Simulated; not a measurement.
# IrP, a composed functional +U: a self-consistent calculation at fixed positions

Program: an electronic-structure code (development build), plane waves with its own PAW datasets. The cell is a known structure type with other elements put in, then strained and with its atoms displaced. It was generated, and needn't be a real material.

## Input

Lengths are in Å, energies in eV and positions fractional. Keys for the starting density, mixing and convergence are left out.

```yaml
crystal:
  lattice:
    - [-0.064716, 2.678594, 2.62575]
    - [2.602402, -0.027896, 2.58893]
    - [2.581277, 2.62065, -0.006772]
  atoms:
    - { symbol: Ir, position: [0.095818, 0.035505, 0.995489] }
    - { symbol: P, position: [0.219514, 0.28521, 0.262465] }
kpoints:
  mp_grid: { grid: [6, 6, 6], shift: [0.0, 0.5, 0.5] }
magnetization:
  spin_polarized: false
scf:
  occupations: { method: fermi_dirac, width: 0.0108 }
  lower_state_search: "off"
hamiltonian:
  pseudopotentials: { kind: paw }
  xc: { exchange: { rpw86: 0.3, slater: 0.7 }, correlation: pbesol }
  hubbard:
    projectors: all-electron-ortho-atomic
    sites: [{ species: Ir, l: d, u: 3.46, j: 0.98 }]
basis:
  ecutwfc: 420
```

## Result

- Free energy: -12448.1347 eV per cell, -6224.0673 eV per atom (its zero depends on the PAW datasets)
- Energy extrapolated to zero smearing: -12448.1345 eV per cell
- Valence electrons: 22
- k-points at the start of the run: 108
- Spin: not polarised

Electrons near each atom are the smooth valence density's integral over a sphere (radii in Å: Ir 1.40, P 1.39). The spheres may overlap, only waves up to 11 Å⁻¹ are summed, and the values aren't ionic charges.

| Atom | Electrons |
|---|---|
| Ir 1 | 16.54 |
| P 2 | 5.85 |

Eigenvalues of the Hubbard occupation matrices (for one spin):

- Ir 1 5d: 0.76 0.78 0.80 0.86 0.90

Long-wave Fourier components of the smooth valence density, as its integral over the cell times exp(-iG·r), in electrons:

| h k l | d, Å | Re | Im |
|---|---|---|---|
| 1 0 0 | 3.101 | 8.78 | -7.63 |
| 0 1 0 | 3.043 | 9.46 | -3.97 |
| 0 0 1 | 3.012 | 9.87 | -1.44 |
| 1 1 1 | 3.001 | 7.08 | -5.53 |
| 1 0 1 | 2.662 | 6.08 | -4.97 |
| 0 1 1 | 2.623 | 7.27 | -1.37 |
| 1 1 0 | 2.610 | 4.57 | -6.33 |
| 1 -1 0 | 1.899 | 5.05 | -1.78 |
| 2 1 1 | 1.874 | 1.06 | -4.87 |
| 1 0 -1 | 1.866 | 4.24 | -2.85 |
| 0 1 -1 | 1.854 | 4.87 | -1.23 |
| 1 1 2 | 1.839 | 3.52 | -3.32 |
| 1 2 1 | 1.835 | 2.58 | -4.07 |
| 2 0 1 | 1.622 | 1.26 | -3.37 |

This state isn't known to be the ground state.
